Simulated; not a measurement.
# Sn4Nb10Se2, r2SCAN: a self-consistent calculation at fixed positions

Program: an electronic-structure code (development build), plane waves with its own PAW datasets. The cell is a known structure type with other elements put in, at an estimated volume. It was generated, and needn't be a real material.

## Input

Lengths are in Å, energies in eV and positions fractional. Keys for the starting density, mixing and convergence are left out.

```yaml
crystal:
  lattice:
    - [0.0, 0.0, 5.253793]
    - [5.389279, -5.389279, 2.626896]
    - [5.389279, 5.389279, -2.626896]
  atoms:
    - { symbol: Sn, position: [0.6683, 0.5, 0.8366] }
    - { symbol: Sn, position: [0.1683, 0.1634, 0.5] }
    - { symbol: Sn, position: [0.3317, 0.5, 0.1634] }
    - { symbol: Sn, position: [0.8317, 0.8366, 0.5] }
    - { symbol: Nb, position: [0.21346, 0.85692, 0.28384] }
    - { symbol: Nb, position: [0.07038, 0.71616, 0.85692] }
    - { symbol: Nb, position: [0.78654, 0.14308, 0.71616] }
    - { symbol: Nb, position: [0.92962, 0.28384, 0.14308] }
    - { symbol: Nb, position: [0.28654, 0.28384, 0.85692] }
    - { symbol: Nb, position: [0.42962, 0.85692, 0.71616] }
    - { symbol: Nb, position: [0.71346, 0.71616, 0.14308] }
    - { symbol: Nb, position: [0.57038, 0.14308, 0.28384] }
    - { symbol: Nb, position: [0.75, 0.5, 0.5] }
    - { symbol: Nb, position: [0.25, 0.5, 0.5] }
    - { symbol: Se, position: [0.25, 0.0, 0.0] }
    - { symbol: Se, position: [0.75, 0.0, 0.0] }
kpoints:
  mp_grid: { grid: [4, 3, 3], shift: [0.5, 0.0, 0.0] }
magnetization:
  spin_polarized: false
scf:
  occupations: { method: fermi_dirac }
  lower_state_search: "off"
hamiltonian:
  pseudopotentials: { kind: paw }
  xc: r2scan
basis:
  ecutwfc: 500
```

## Result

- Free energy: -80749.5767 eV per cell, -5046.8485 eV per atom (its zero depends on the PAW datasets)
- Energy extrapolated to zero smearing: -80749.4009 eV per cell
- Valence electrons: 218
- k-points at the start of the run: 12
- Spin: not polarised

Electrons near each atom are the smooth valence density's integral over a sphere (radii in Å: Sn 1.40, Nb 1.40, Se 1.40). The spheres may overlap, only waves up to 11 Å⁻¹ are summed, and the values aren't ionic charges.

| Atom | Electrons |
|---|---|
| Sn 1 | 12.56 |
| Sn 2 | 12.56 |
| Sn 3 | 12.56 |
| Sn 4 | 12.56 |
| Nb 5 | 11.24 |
| Nb 6 | 11.25 |
| Nb 7 | 11.24 |
| Nb 8 | 11.25 |
| Nb 9 | 11.24 |
| Nb 10 | 11.25 |
| Nb 11 | 11.24 |
| Nb 12 | 11.25 |
| Nb 13 | 11.40 |
| Nb 14 | 11.40 |
| Se 15 | 15.49 |
| Se 16 | 15.49 |

Long-wave Fourier components of the smooth valence density, as its integral over the cell times exp(-iG·r), in electrons:

| h k l | d, Å | Re | Im |
|---|---|---|---|
| 0 0 1 | 7.622 | 13.3 | 0.00 |
| 0 1 0 | 7.622 | 13.3 | 0.00 |
| 0 1 -1 | 5.389 | 13.8 | 0.00 |
| 0 1 1 | 5.389 | 13.8 | 0.00 |
| 0 0 2 | 3.811 | 13.5 | 0.00 |
| 0 2 0 | 3.811 | 13.5 | 0.00 |
| 1 1 -2 | 3.552 | -9.75 | 0.00 |
| 1 2 -1 | 3.552 | 9.75 | 0.00 |
| 1 0 1 | 3.552 | -9.74 | 0.00 |
| 1 0 -2 | 3.552 | 9.74 | 0.00 |
| 1 1 1 | 3.552 | 9.75 | 0.00 |
| 1 2 0 | 3.552 | -9.74 | 0.00 |
| 1 -1 0 | 3.552 | 9.74 | 0.00 |
| 1 -1 -1 | 3.552 | -9.75 | 0.00 |

This state isn't known to be the ground state.
